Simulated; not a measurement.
# Rb2KF6V, PBE +U: a self-consistent calculation at fixed positions

Program: an electronic-structure code (development build), plane waves with its own PAW datasets. The cell is a slab in vacuum. It was generated, and needn't be a real material.

## Input

Lengths are in Å, energies in eV and positions fractional. Keys for the starting density, mixing and convergence are left out.

```yaml
crystal:
  lattice:
    - [6.377719, 0.0, 0.0]
    - [3.276094, -5.572504, 0.0]
    - [0.0, 0.0, 20.8331274]
  atoms:
    - { symbol: Rb, position: [0.543742, 0.561879, 0.59199597] }
    - { symbol: Rb, position: [0.869932, 0.890244, 0.4676953] }
    - { symbol: K, position: [0.542088, 0.542218, 0.40800403] }
    - { symbol: F, position: [0.498449, 0.084829, 0.58586582] }
    - { symbol: F, position: [0.046933, 0.52336, 0.5819379] }
    - { symbol: F, position: [0.909037, 0.360615, 0.47535737] }
    - { symbol: F, position: [0.342234, 0.928328, 0.47603181] }
    - { symbol: F, position: [0.360707, 0.359423, 0.47450154] }
    - { symbol: F, position: [0.051294, 0.086239, 0.58687088] }
    - { symbol: V, position: [0.20152, 0.230767, 0.53164098] }
kpoints:
  mp_grid: { grid: [4, 3, 1], shift: [0.5, 0.5, 0.0] }
magnetization:
  spin_polarized: true
scf:
  occupations: { method: gaussian, width: 0.0249 }
hamiltonian:
  pseudopotentials: { kind: paw }
  xc: pbe
  hubbard: { projectors: atomic, sites: [{ species: V, l: d, u_eff: 5.75 }] }
efield:
  axis: 3
  dipole_correction: true
basis:
  ecutwfc: 420
```

## Result

- Free energy: -15840.9443 eV per cell, -1584.0944 eV per atom (its zero depends on the PAW datasets)
- Energy extrapolated to zero smearing: -15840.9443 eV per cell
- Valence electrons: 82
- k-points at the start of the run: 6
- Spin: collinear
- Total spin moment of the cell: about 2.0 μB

Electrons near each atom are the smooth valence density's integral over a sphere (radii in Å: Rb 1.40, K 1.40, F 0.96, V 1.40). The spheres may overlap, only waves up to 11 Å⁻¹ are summed, and the values aren't ionic charges. The spin moments are the program's own, from other spheres that don't overlap.

| Atom | Electrons | Spin moment, μB |
|---|---|---|
| Rb 1 | 7.43 | 0.00 |
| Rb 2 | 7.42 | 0.00 |
| K 3 | 7.87 | 0.00 |
| F 4 | 6.68 | -0.01 |
| F 5 | 6.70 | -0.01 |
| F 6 | 6.72 | 0.00 |
| F 7 | 6.70 | 0.00 |
| F 8 | 6.72 | 0.00 |
| F 9 | 6.68 | -0.01 |
| V 10 | 12.48 | 1.56 |

Eigenvalues of the Hubbard occupation matrices (spin up; spin down):

- V 10 3d: 0.14 0.34 0.34 0.99 0.99; 0.10 0.10 0.12 0.29 0.29

Long-wave Fourier components of the smooth valence density, as its integral over the cell times exp(-iG·r), in electrons:

| h k l | d, Å | Re | Im |
|---|---|---|---|
| 0 0 1 | 20.833 | -74.8 | 8.44 |
| 0 0 2 | 10.417 | 55.7 | -13.5 |
| 0 0 3 | 6.944 | -31.0 | 13.2 |
| 1 1 0 | 5.573 | -8.35 | -11.1 |
| 0 1 0 | 5.572 | -4.21 | -15.3 |
| 1 0 0 | 5.498 | -1.78 | -12.9 |
| 1 1 1 | 5.383 | 9.95 | 4.16 |
| 1 1 -1 | 5.383 | 7.99 | 15.6 |
| 0 1 1 | 5.383 | 7.40 | 17.6 |
| 0 1 -1 | 5.383 | -1.47 | 12.1 |
| 1 0 1 | 5.316 | 4.49 | 16.1 |
| 1 0 -1 | 5.316 | -3.40 | 9.33 |
| 0 0 4 | 5.208 | 8.25 | -7.46 |
| 1 1 2 | 4.914 | -12.1 | 3.32 |

This state isn't known to be the ground state.
